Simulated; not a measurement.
# Li4Ir4B4, a composed functional: a self-consistent calculation at fixed positions

Program: an electronic-structure code (development build), plane waves with its own PAW datasets. The cell is strained, with displaced atoms. It was generated, and needn't be a real material.

## Input

Lengths are in Å, energies in eV and positions fractional. Keys for the starting density, mixing and convergence are left out.

```yaml
crystal:
  lattice:
    - [-0.02513, 4.864499, 3.13137]
    - [-0.218012, -4.72649, 2.924808]
    - [5.417712, 0.041259, -3.236128]
  atoms:
    - { symbol: Li, position: [0.491275, 0.490155, 0.992578] }
    - { symbol: Li, position: [0.008655, 0.504911, 0.509863] }
    - { symbol: Li, position: [0.001967, 0.511738, 0.004861] }
    - { symbol: Li, position: [0.001322, 0.999885, 0.510583] }
    - { symbol: Ir, position: [0.501332, 0.241748, 0.511262] }
    - { symbol: Ir, position: [0.245629, 0.991397, 0.995079] }
    - { symbol: Ir, position: [0.495691, 0.726865, 0.482225] }
    - { symbol: Ir, position: [0.746224, 0.998104, 0.003585] }
    - { symbol: B, position: [0.199475, 0.305424, 0.249213] }
    - { symbol: B, position: [0.559272, 0.958527, 0.249247] }
    - { symbol: B, position: [0.792822, 0.686705, 0.739101] }
    - { symbol: B, position: [0.452425, 0.055597, 0.749772] }
kpoints:
  mp_grid: { grid: [4, 4, 4], shift: [0.0, 0.5, 0.0] }
magnetization:
  spin_polarized: false
scf:
  occupations: { method: fermi_dirac }
  lower_state_search: "off"
hamiltonian:
  pseudopotentials: { kind: paw }
  xc:
    exchange: { pbe: { weight: 1.0, kappa: 0.896, mu: 0.1053 } }
    correlation: pbe
basis:
  ecutwfc: 420
```

## Result

- Free energy: -48437.6303 eV per cell, -4036.4692 eV per atom (its zero depends on the PAW datasets)
- Energy extrapolated to zero smearing: -48437.6017 eV per cell
- Valence electrons: 92
- k-points at the start of the run: 32
- Spin: not polarised

Electrons near each atom are the smooth valence density's integral over a sphere (radii in Å: Li 1.40, Ir 1.40, B 1.15). The spheres may overlap, only waves up to 11 Å⁻¹ are summed, and the values aren't ionic charges.

| Atom | Electrons |
|---|---|
| Li 1 | 3.03 |
| Li 2 | 2.94 |
| Li 3 | 2.98 |
| Li 4 | 2.86 |
| Ir 5 | 16.41 |
| Ir 6 | 16.26 |
| Ir 7 | 16.40 |
| Ir 8 | 16.25 |
| B 9 | 3.33 |
| B 10 | 3.03 |
| B 11 | 3.26 |
| B 12 | 2.99 |

Long-wave Fourier components of the smooth valence density, as its integral over the cell times exp(-iG·r), in electrons:

| h k l | d, Å | Re | Im |
|---|---|---|---|
| 0 0 1 | 5.280 | 0.01 | -0.11 |
| 1 -1 0 | 4.788 | 0.19 | -0.24 |
| 1 0 -1 | 4.766 | 24.5 | -0.45 |
| 0 1 -1 | 4.686 | 23.9 | 0.67 |
| 1 0 0 | 4.595 | -24.9 | -0.37 |
| 0 1 0 | 4.372 | 22.7 | 0.64 |
| 1 -1 1 | 3.627 | 6.05 | -0.02 |
| 1 -1 -1 | 3.472 | -8.12 | 0.06 |
| 1 1 -1 | 3.019 | 0.23 | 0.13 |
| 0 1 -2 | 3.008 | 17.0 | 0.91 |
| 1 0 -2 | 2.982 | -15.2 | 1.03 |
| 1 0 1 | 2.858 | 14.0 | 0.48 |
| 2 -1 0 | 2.778 | -19.0 | -0.41 |
| 2 -1 -1 | 2.776 | -16.9 | -0.79 |

This state isn't known to be the ground state.
